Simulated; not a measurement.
# PdCs2I6, a composed functional: a self-consistent calculation at fixed positions

Program: an electronic-structure code (development build), plane waves with its own PAW datasets. The cell is strained, with displaced atoms. It was generated, and needn't be a real material.

## Input

Lengths are in Å, energies in eV and positions fractional. Keys for the starting density, mixing and convergence are left out.

```yaml
crystal:
  lattice:
    - [-4.510542, 4.319667, 4.617829]
    - [4.455563, -4.277798, 4.523633]
    - [4.620117, 4.387373, -4.577107]
  atoms:
    - { symbol: Pd, position: [0.002622, 0.993274, 0.985197] }
    - { symbol: Cs, position: [0.74383, 0.262289, 0.476052] }
    - { symbol: Cs, position: [0.273612, 0.719267, 0.505344] }
    - { symbol: I, position: [0.810366, 0.815399, 0.595005] }
    - { symbol: I, position: [0.773017, 0.17513, 0.977947] }
    - { symbol: I, position: [0.195251, 0.202423, 0.428703] }
    - { symbol: I, position: [0.205101, 0.799775, 0.017629] }
    - { symbol: I, position: [0.662625, 0.671199, 0.991427] }
    - { symbol: I, position: [0.344425, 0.355366, 0.997572] }
kpoints:
  mp_grid: { grid: [3, 3, 3], shift: [0.0, 0.5, 0.5] }
magnetization:
  spin_polarized: false
scf:
  occupations: { method: gaussian, width: 0.0268 }
  lower_state_search: "off"
hamiltonian:
  pseudopotentials: { kind: paw }
  xc: { exchange: { rpw86: 0.24, slater: 0.76 }, correlation: lda }
basis:
  ecutwfc: 420
```

## Result

- Free energy: -62576.1039 eV per cell, -6952.9004 eV per atom (its zero depends on the PAW datasets)
- Energy extrapolated to zero smearing: -62576.1039 eV per cell
- Valence electrons: 138
- k-points at the start of the run: 14
- Spin: not polarised

Electrons near each atom are the smooth valence density's integral over a sphere (radii in Å: Pd 1.40, Cs 1.40, I 1.40). The spheres may overlap, only waves up to 11 Å⁻¹ are summed, and the values aren't ionic charges.

| Atom | Electrons |
|---|---|
| Pd 1 | 17.45 |
| Cs 2 | 6.67 |
| Cs 3 | 6.67 |
| I 4 | 15.16 |
| I 5 | 15.14 |
| I 6 | 15.09 |
| I 7 | 15.18 |
| I 8 | 15.00 |
| I 9 | 15.00 |

Long-wave Fourier components of the smooth valence density, as its integral over the cell times exp(-iG·r), in electrons:

| h k l | d, Å | Re | Im |
|---|---|---|---|
| 1 0 -1 | 6.479 | 15.2 | -0.02 |
| 0 1 0 | 6.401 | 19.8 | 2.22 |
| 0 0 1 | 6.361 | 36.2 | 4.07 |
| 1 0 0 | 6.334 | 15.6 | 0.38 |
| 0 1 -1 | 6.274 | 16.2 | 1.67 |
| 1 -1 0 | 6.205 | 37.8 | 3.70 |
| 1 1 -1 | 4.570 | 45.1 | 4.74 |
| 1 -1 -1 | 4.537 | 8.30 | -5.41 |
| 1 -1 1 | 4.352 | 4.10 | 3.13 |
| 1 0 -2 | 3.723 | -2.48 | -3.30 |
| 1 1 -2 | 3.714 | 12.0 | -0.14 |
| 1 1 0 | 3.709 | 17.3 | 6.13 |
| 2 0 -1 | 3.707 | 14.4 | -3.86 |
| 0 1 1 | 3.705 | -6.22 | 5.97 |

This state isn't known to be the ground state.
